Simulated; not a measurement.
# Cr2Cl4, PBE +U: a self-consistent calculation at fixed positions

Program: an electronic-structure code (development build), plane waves with its own PAW datasets. The cell is a known structure type with other elements put in, at an estimated volume. It was generated, and needn't be a real material.

## Input

Lengths are in Å, energies in eV and positions fractional. Keys for the starting density, mixing and convergence are left out.

```yaml
crystal:
  lattice:
    - [5.96570825, 0.0, 0.0]
    - [0.0, 5.96570825, 0.0]
    - [0.0, 0.0, 3.92156832]
  atoms:
    - { symbol: Cr, position: [0.0, 0.0, 0.0], spin: 3.0 }
    - { symbol: Cr, position: [0.5, 0.5, 0.5], spin: 3.0 }
    - { symbol: Cl, position: [0.304, 0.304, 0.0] }
    - { symbol: Cl, position: [0.696, 0.696, 0.0] }
    - { symbol: Cl, position: [0.804, 0.196, 0.5] }
    - { symbol: Cl, position: [0.196, 0.804, 0.5] }
kpoints:
  mp_grid: { grid: [3, 3, 5], shift: [0.5, 0.5, 0.0] }
magnetization:
  spin_polarized: true
scf:
  occupations: { method: fermi_dirac }
hamiltonian:
  pseudopotentials: { kind: paw }
  xc: pbe
  hubbard:
    sites: [{ species: Cr, l: d, u_eff: 5.49 }]
    projectors: all-electron-ortho-atomic
basis:
  ecutwfc: 420
```

## Result

- Free energy: -11075.3823 eV per cell, -1845.8971 eV per atom (its zero depends on the PAW datasets)
- Energy extrapolated to zero smearing: -11075.3822 eV per cell
- Valence electrons: 56
- k-points at the start of the run: 9
- Spin: collinear
- Total spin moment of the cell: about 8.0 μB

Electrons near each atom are the smooth valence density's integral over a sphere (radii in Å: Cr 1.40, Cl 1.28). The spheres may overlap, only waves up to 11 Å⁻¹ are summed, and the values aren't ionic charges. The spin moments are the program's own, from other spheres that don't overlap.

| Atom | Electrons | Spin moment, μB |
|---|---|---|
| Cr 1 | 12.75 | 3.61 |
| Cr 2 | 12.75 | 3.61 |
| Cl 3 | 6.26 | -0.03 |
| Cl 4 | 6.26 | -0.03 |
| Cl 5 | 6.26 | -0.03 |
| Cl 6 | 6.26 | -0.03 |

Long-wave Fourier components of the smooth valence density, as the integral over the cell of the density times exp(-iG·r), in electrons:

| h k l | d, Å | Re | Im |
|---|---|---|---|
| 1 1 0 | 4.218 | 24.0 | 0.00 |
| 1 -1 0 | 4.218 | 24.0 | 0.00 |
| 0 1 1 | 3.277 | 14.3 | 0.00 |
| 0 1 -1 | 3.277 | 14.3 | 0.00 |
| 1 0 1 | 3.277 | 14.3 | 0.00 |
| 1 0 -1 | 3.277 | 14.3 | 0.00 |
| 0 2 0 | 2.983 | 7.76 | 0.00 |
| 2 0 0 | 2.983 | 7.76 | 0.00 |
| 1 1 1 | 2.872 | -11.8 | 0.00 |
| 1 1 -1 | 2.872 | -11.8 | 0.00 |
| 1 -1 1 | 2.872 | 11.8 | 0.00 |
| 1 -1 -1 | 2.872 | 11.8 | 0.00 |
| 1 2 0 | 2.668 | 6.82 | 0.00 |
| 1 -2 0 | 2.668 | -6.82 | 0.00 |

This state isn't known to be the ground state.
